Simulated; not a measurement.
# Tl2Pr3Cl2O5, PBE: a self-consistent calculation at fixed positions

Program: an electronic-structure code (development build), plane waves with its own PAW datasets. The cell is disordered. It was generated, and needn't be a real material.

## Input

Lengths are in Å, energies in eV and positions fractional. Keys for the starting density, mixing and convergence are left out.

```yaml
crystal:
  lattice:
    - [5.870481, -0.722461, 0.300977]
    - [0.137087, 6.816993, 0.530693]
    - [-0.528866, 0.879377, 5.731464]
  atoms:
    - { symbol: Tl, position: [0.453908, 0.095672, 0.230237] }
    - { symbol: Tl, position: [0.498926, 0.101133, 0.705945] }
    - { symbol: Pr, position: [0.705222, 0.694692, 0.326372] }
    - { symbol: Pr, position: [0.165151, 0.522293, 0.129608] }
    - { symbol: Pr, position: [0.005836, 0.079761, 0.912061] }
    - { symbol: Cl, position: [0.721291, 0.394153, 0.93591] }
    - { symbol: Cl, position: [0.405465, 0.65754, 0.696843] }
    - { symbol: O, position: [0.869265, 0.664038, 0.76899] }
    - { symbol: O, position: [0.384372, 0.333953, 0.882553] }
    - { symbol: O, position: [0.165403, 0.805777, 0.386751] }
    - { symbol: O, position: [0.133451, 0.810242, 0.694842] }
    - { symbol: O, position: [0.66118, 0.805853, 0.857117] }
kpoints:
  mp_grid: { grid: [3, 3, 3], shift: [0.0, 0.5, 0.0] }
magnetization:
  spin_polarized: false
scf:
  occupations: { method: fermi_dirac }
  lower_state_search: "off"
hamiltonian:
  pseudopotentials: { kind: paw }
  xc: pbe
basis:
  ecutwfc: 420
```

## Result

- Free energy: -48674.5865 eV per cell, -4056.2155 eV per atom (its zero depends on the PAW datasets)
- Energy extrapolated to zero smearing: -48673.8848 eV per cell
- Valence electrons: 109
- k-points at the start of the run: 14
- Spin: not polarised

Electrons near each atom are the smooth valence density's integral over a sphere (radii in Å: Tl 1.40, Pr 1.40, Cl 1.28, O 0.95). The spheres may overlap, only waves up to 11 Å⁻¹ are summed, and the values aren't ionic charges.

| Atom | Electrons |
|---|---|
| Tl 1 | 11.44 |
| Tl 2 | 11.44 |
| Pr 3 | 10.40 |
| Pr 4 | 10.41 |
| Pr 5 | 10.41 |
| Cl 6 | 6.40 |
| Cl 7 | 6.39 |
| O 8 | 5.46 |
| O 9 | 5.62 |
| O 10 | 5.44 |
| O 11 | 5.45 |
| O 12 | 5.52 |

Long-wave Fourier components of the smooth valence density, as its integral over the cell times exp(-iG·r), in electrons:

| h k l | d, Å | Re | Im |
|---|---|---|---|
| 0 1 0 | 6.638 | 5.70 | 10.6 |
| 1 0 0 | 5.890 | -11.5 | -4.00 |
| 0 0 1 | 5.669 | 14.6 | 11.7 |
| 0 1 1 | 4.875 | -4.11 | -9.74 |
| 1 -1 0 | 4.609 | -1.32 | -14.0 |
| 1 1 0 | 4.227 | -11.9 | 9.59 |
| 1 0 -1 | 4.163 | 9.40 | 2.57 |
| 1 0 1 | 4.010 | 1.18 | 1.01 |
| 1 -1 -1 | 3.947 | 5.21 | 2.65 |
| 0 1 -1 | 3.906 | -5.27 | -18.3 |
| 1 1 1 | 3.590 | -2.13 | 10.5 |
| 0 2 0 | 3.319 | -5.96 | -16.2 |
| 1 -1 1 | 3.294 | 8.57 | 12.0 |
| 1 1 -1 | 3.218 | -0.41 | -5.29 |

This state isn't known to be the ground state.
